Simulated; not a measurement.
# Sb8Te7InSe4, a composed functional: a self-consistent calculation at fixed positions

Program: an electronic-structure code (development build), plane waves with its own PAW datasets. The cell is a crystal's, with a point defect. It was generated, and needn't be a real material.

## Input

Lengths are in Å, energies in eV and positions fractional. Keys for the starting density, mixing and convergence are left out.

```yaml
crystal:
  lattice:
    - [4.183869, 7.351434, 0.030921]
    - [-4.244793, 7.386608, 0.033286]
    - [0.007337, -2.412176, 10.08795]
  atoms:
    - { symbol: Sb, position: [0.17067, 0.235391, 0.189267] }
    - { symbol: Sb, position: [0.205446, 0.693468, 0.175011] }
    - { symbol: Sb, position: [0.704738, 0.203288, 0.17309] }
    - { symbol: Sb, position: [0.681739, 0.725776, 0.179318] }
    - { symbol: Sb, position: [0.291652, 0.322949, 0.807932] }
    - { symbol: Sb, position: [0.272485, 0.832361, 0.80982] }
    - { symbol: Sb, position: [0.779205, 0.329407, 0.823907] }
    - { symbol: Sb, position: [0.775811, 0.799307, 0.809661] }
    - { symbol: Te, position: [0.395357, 0.379261, 0.354874] }
    - { symbol: Te, position: [0.400694, 0.89548, 0.335682] }
    - { symbol: Te, position: [0.909833, 0.371797, 0.333419] }
    - { symbol: Te, position: [0.896275, 0.903896, 0.369573] }
    - { symbol: In, position: [0.085511, 0.09444, 0.650306] }
    - { symbol: Te, position: [0.113578, 0.601495, 0.632125] }
    - { symbol: Te, position: [0.65037, 0.127864, 0.647231] }
    - { symbol: Te, position: [0.667838, 0.606998, 0.656803] }
    - { symbol: Se, position: [0.037465, 0.994112, 0.001913] }
    - { symbol: Se, position: [0.042854, 0.480592, 0.017262] }
    - { symbol: Se, position: [0.488706, 0.006067, 0.993721] }
    - { symbol: Se, position: [0.496977, 0.502669, 0.008422] }
kpoints:
  mp_grid: { grid: [3, 3, 2], shift: [0.0, 0.5, 0.0] }
magnetization:
  spin_polarized: false
scf:
  occupations: { method: fermi_dirac, width: 0.0208 }
  lower_state_search: "off"
hamiltonian:
  pseudopotentials: { kind: paw }
  xc: { exchange: { rpbe: 0.4, b88: 0.6 }, correlation: lda }
basis:
  ecutwfc: 420
```

## Result

- Free energy: -129590.4953 eV per cell, -6479.5248 eV per atom (its zero depends on the PAW datasets)
- Energy extrapolated to zero smearing: -129590.4846 eV per cell
- Valence electrons: 309
- k-points at the start of the run: 10
- Spin: not polarised

Electrons near each atom are the smooth valence density's integral over a sphere (radii in Å: Sb 1.40, Te 1.40, In 1.40, Se 1.40). The spheres may overlap, only waves up to 11 Å⁻¹ are summed, and the values aren't ionic charges.

| Atom | Electrons |
|---|---|
| Sb 1 | 13.16 |
| Sb 2 | 12.90 |
| Sb 3 | 12.93 |
| Sb 4 | 12.95 |
| Sb 5 | 12.94 |
| Sb 6 | 13.05 |
| Sb 7 | 13.05 |
| Sb 8 | 13.11 |
| Te 9 | 14.09 |
| Te 10 | 14.16 |
| Te 11 | 14.25 |
| Te 12 | 14.05 |
| In 13 | 11.45 |
| Te 14 | 14.08 |
| Te 15 | 14.12 |
| Te 16 | 14.30 |
| Se 17 | 14.97 |
| Se 18 | 15.02 |
| Se 19 | 14.94 |
| Se 20 | 14.94 |

Long-wave Fourier components of the smooth valence density, as its integral over the cell times exp(-iG·r), in electrons:

| h k l | d, Å | Re | Im |
|---|---|---|---|
| 0 0 1 | 10.098 | 37.7 | -4.20 |
| 0 1 0 | 7.294 | -3.45 | -3.89 |
| 1 0 0 | 7.242 | 4.93 | -0.19 |
| 1 1 0 | 7.174 | 0.37 | 1.07 |
| 1 1 -1 | 6.604 | 2.34 | -11.7 |
| 0 1 -1 | 6.267 | 3.45 | -0.40 |
| 1 0 -1 | 6.236 | 2.88 | -10.8 |
| 0 1 1 | 5.613 | -6.43 | -1.99 |
| 1 0 1 | 5.587 | -14.3 | -9.78 |
| 1 1 1 | 5.305 | -2.67 | -6.52 |
| 0 0 2 | 5.049 | -38.9 | -5.81 |
| 1 1 -2 | 4.660 | 0.29 | 12.8 |
| 0 1 -2 | 4.396 | -1.28 | -8.80 |
| 1 0 -2 | 4.387 | -4.86 | -1.21 |

This state isn't known to be the ground state.
